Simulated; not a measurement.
# C2Rb2Pt, a composed functional with spin-orbit coupling: a self-consistent calculation at fixed positions

Program: an electronic-structure code (development build), plane waves with its own PAW datasets. The cell is a known structure type with other elements put in, then strained and with its atoms displaced. It was generated, and needn't be a real material.

## Input

Lengths are in Å, energies in eV and positions fractional. Keys for the starting density, mixing and convergence are left out.

```yaml
crystal:
  lattice:
    - [5.414468, -0.056242, 0.050891]
    - [-2.755941, 4.915374, -0.021147]
    - [0.047269, 0.00461, 5.17687]
  atoms:
    - { symbol: C, position: [0.019076, 0.018408, 0.373912] }
    - { symbol: C, position: [0.009887, 0.99735, 0.6154] }
    - { symbol: Rb, position: [0.29579, 0.648066, 0.278872] }
    - { symbol: Rb, position: [0.672484, 0.321644, 0.72244] }
    - { symbol: Pt, position: [0.984907, 0.98076, 0.005324] }
kpoints:
  mp_grid: { grid: [2, 2, 2], shift: [0, 0, 0] }
magnetization:
  noncollinear: true
  spin_orbit: true
scf:
  occupations: { method: fermi_dirac }
hamiltonian:
  pseudopotentials: { kind: paw_fr }
  xc: { exchange: pbe, correlation: pbe, exx: { coeff: 0.24 } }
basis:
  ecutwfc: 420
```

## Result

The hybrid ran on the mesh above. Its free energy and density were then corrected to a 4×4×4 mesh, by adding the change that a PBE run showed between the two meshes.

- Free energy: -19574.8626 eV per cell, -3914.9725 eV per atom (its zero depends on the PAW datasets)
- Valence electrons: 44
- k-points at the start of the run: 8
- Spin: spinor wavefunctions, with every site's spin moment under 0.01 μB

Electrons near each atom are the smooth valence density's integral over a sphere (radii in Å: C 1.06, Rb 1.40, Pt 1.40). The spheres may overlap, only waves up to 11 Å⁻¹ are summed, and the values aren't ionic charges.

| Atom | Electrons |
|---|---|
| C 1 | 4.41 |
| C 2 | 4.32 |
| Rb 3 | 7.47 |
| Rb 4 | 7.46 |
| Pt 5 | 17.33 |

Long-wave Fourier components of the smooth valence density, as its integral over the cell times exp(-iG·r), in electrons:

| h k l | d, Å | Re | Im |
|---|---|---|---|
| 0 0 1 | 5.176 | 7.92 | -0.66 |
| 0 1 0 | 4.886 | 14.9 | 0.85 |
| 1 -1 0 | 4.777 | 13.9 | -0.69 |
| 1 0 0 | 4.695 | 16.5 | 0.33 |
| 0 1 1 | 3.557 | 17.6 | 2.02 |
| 0 1 -1 | 3.550 | 1.05 | 1.49 |
| 1 -1 1 | 3.538 | 17.6 | -0.71 |
| 1 0 1 | 3.507 | -0.13 | 0.20 |
| 1 -1 -1 | 3.484 | 1.44 | 0.34 |
| 1 0 -1 | 3.448 | 17.9 | 3.04 |
| 1 -2 0 | 2.817 | 21.8 | -2.14 |
| 1 1 0 | 2.766 | 21.0 | 2.97 |
| 2 -1 0 | 2.707 | 20.6 | 0.86 |
| 0 0 2 | 2.588 | 3.34 | -0.58 |

This state isn't known to be the ground state.
